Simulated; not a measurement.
# H6Cs2Be2, PBEsol: a self-consistent calculation at fixed positions

Program: an electronic-structure code (development build), plane waves with its own PAW datasets. The cell is strained, with displaced atoms. It was generated, and needn't be a real material.

## Input

Lengths are in Å, energies in eV and positions fractional. Keys for the starting density, mixing and convergence are left out.

```yaml
crystal:
  lattice:
    - [5.344978, 0.025803, 0.122745]
    - [0.030051, 5.99854, 0.00775]
    - [-2.358452, -0.00251, 7.709806]
  atoms:
    - { symbol: H, position: [0.881043, 0.250731, 0.630382] }
    - { symbol: H, position: [0.092963, 0.7325, 0.360824] }
    - { symbol: Cs, position: [0.172918, 0.747721, 0.770208] }
    - { symbol: Cs, position: [0.80649, 0.242217, 0.229375] }
    - { symbol: H, position: [0.697707, 0.467358, 0.83014] }
    - { symbol: H, position: [0.306174, 0.950933, 0.16512] }
    - { symbol: H, position: [0.314937, 0.533333, 0.176185] }
    - { symbol: H, position: [0.680918, 0.056953, 0.840411] }
    - { symbol: Be, position: [0.773428, 0.228685, 0.756324] }
    - { symbol: Be, position: [0.238965, 0.745371, 0.226581] }
kpoints:
  mp_grid: { grid: [4, 3, 3], shift: [0.0, 0.5, 0.0] }
magnetization:
  spin_polarized: false
scf:
  occupations: { method: fermi_dirac }
  lower_state_search: "off"
hamiltonian:
  pseudopotentials: { kind: paw }
  xc: pbesol
basis:
  ecutwfc: 420
```

## Result

- Free energy: -11446.4112 eV per cell, -1144.6411 eV per atom (its zero depends on the PAW datasets)
- Energy extrapolated to zero smearing: -11446.4112 eV per cell
- Valence electrons: 28
- k-points at the start of the run: 19
- Spin: not polarised

Electrons near each atom are the smooth valence density's integral over a sphere (radii in Å: H 0.66, Cs 1.40, Be 1.31). The spheres may overlap, only waves up to 11 Å⁻¹ are summed, and the values aren't ionic charges.

| Atom | Electrons |
|---|---|
| H 1 | 0.72 |
| H 2 | 0.65 |
| Cs 3 | 6.67 |
| Cs 4 | 6.67 |
| H 5 | 0.62 |
| H 6 | 0.68 |
| H 7 | 0.68 |
| H 8 | 0.68 |
| Be 9 | 2.15 |
| Be 10 | 2.11 |

Long-wave Fourier components of the smooth valence density, as its integral over the cell times exp(-iG·r), in electrons:

| h k l | d, Å | Re | Im |
|---|---|---|---|
| 0 0 1 | 7.762 | 2.89 | -0.07 |
| 0 1 0 | 5.998 | 0.14 | 0.00 |
| 1 0 0 | 5.147 | 5.17 | 0.46 |
| 1 0 -1 | 4.950 | -5.04 | -0.77 |
| 0 1 1 | 4.751 | -6.24 | 0.00 |
| 0 1 -1 | 4.741 | 6.53 | 0.22 |
| 1 1 0 | 3.926 | 12.2 | 0.98 |
| 1 -1 0 | 3.887 | -12.1 | -0.18 |
| 0 0 2 | 3.881 | -12.7 | -0.17 |
| 1 0 1 | 3.838 | 1.11 | 0.40 |
| 1 1 -1 | 3.834 | 3.34 | 0.29 |
| 1 -1 -1 | 3.803 | -3.74 | -0.10 |
| 1 0 -2 | 3.602 | -2.80 | -0.26 |
| 0 1 2 | 3.262 | -2.40 | -0.27 |

This state isn't known to be the ground state.
